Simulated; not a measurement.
# SnAuMgP2Ni2Eu, r2SCAN: a self-consistent calculation at fixed positions

Program: an electronic-structure code (development build), plane waves with its own PAW datasets. The cell is a stack of two films. It was generated, and needn't be a real material.

## Input

Lengths are in Å, energies in eV and positions fractional. Keys for the starting density, mixing and convergence are left out.

```yaml
crystal:
  lattice:
    - [4.282463, 0.030976, -0.01246]
    - [2.174338, 4.584469, 0.002426]
    - [-0.024521, 0.01594, 8.487971]
  atoms:
    - { symbol: Sn, position: [0.656825, 0.98173, 0.105189] }
    - { symbol: Au, position: [0.986912, 0.303542, 0.206563] }
    - { symbol: Mg, position: [0.307551, 0.653347, 0.307231] }
    - { symbol: P, position: [0.950562, 0.68248, 0.86886] }
    - { symbol: P, position: [0.304769, 0.977289, 0.533704] }
    - { symbol: Ni, position: [0.927143, 0.745183, 0.584779] }
    - { symbol: Ni, position: [0.332839, 0.892115, 0.802936] }
    - { symbol: Eu, position: [0.646363, 0.325977, 0.69832] }
kpoints:
  mp_grid: { grid: [5, 4, 2], shift: [0.0, 0.5, 0.5] }
magnetization:
  spin_polarized: false
scf:
  occupations: { method: fermi_dirac }
  lower_state_search: standard
hamiltonian:
  pseudopotentials: { kind: paw }
  xc: r2scan
basis:
  ecutwfc: 500
```

## Result

- Free energy: -43112.9065 eV per cell, -5389.1133 eV per atom (its zero depends on the PAW datasets)
- Energy extrapolated to zero smearing: -43112.7937 eV per cell
- Valence electrons: 106
- k-points at the start of the run: 20
- Spin: not polarised

Electrons near each atom are the smooth valence density's integral over a sphere (radii in Å: Sn 1.40, Au 1.40, Mg 1.40, P 1.39, Ni 1.38, Eu 1.40). The spheres may overlap, only waves up to 11 Å⁻¹ are summed, and the values aren't ionic charges.

| Atom | Electrons |
|---|---|
| Sn 1 | 12.26 |
| Au 2 | 17.88 |
| Mg 3 | 8.91 |
| P 4 | 4.59 |
| P 5 | 4.58 |
| Ni 6 | 17.62 |
| Ni 7 | 17.72 |
| Eu 8 | 14.75 |

Long-wave Fourier components of the smooth valence density, as its integral over the cell times exp(-iG·r), in electrons:

| h k l | d, Å | Re | Im |
|---|---|---|---|
| 0 0 1 | 8.488 | -3.88 | 10.2 |
| 0 1 0 | 4.569 | 8.76 | 11.4 |
| 0 0 2 | 4.244 | -28.2 | -22.1 |
| 0 1 1 | 4.029 | -4.59 | -2.10 |
| 0 1 -1 | 4.016 | 25.6 | -18.6 |
| 1 1 0 | 3.899 | 2.05 | -4.58 |
| 1 0 0 | 3.856 | 6.63 | 3.05 |
| 1 1 -1 | 3.548 | -3.68 | -19.2 |
| 1 1 1 | 3.538 | -7.45 | -3.82 |
| 1 0 -1 | 3.520 | -8.36 | 11.2 |
| 1 0 1 | 3.502 | -9.08 | -13.0 |
| 0 1 2 | 3.115 | -3.85 | 12.0 |
| 0 1 -2 | 3.103 | 14.4 | 13.0 |
| 1 1 -2 | 2.877 | -32.7 | 11.8 |

This state isn't known to be the ground state.
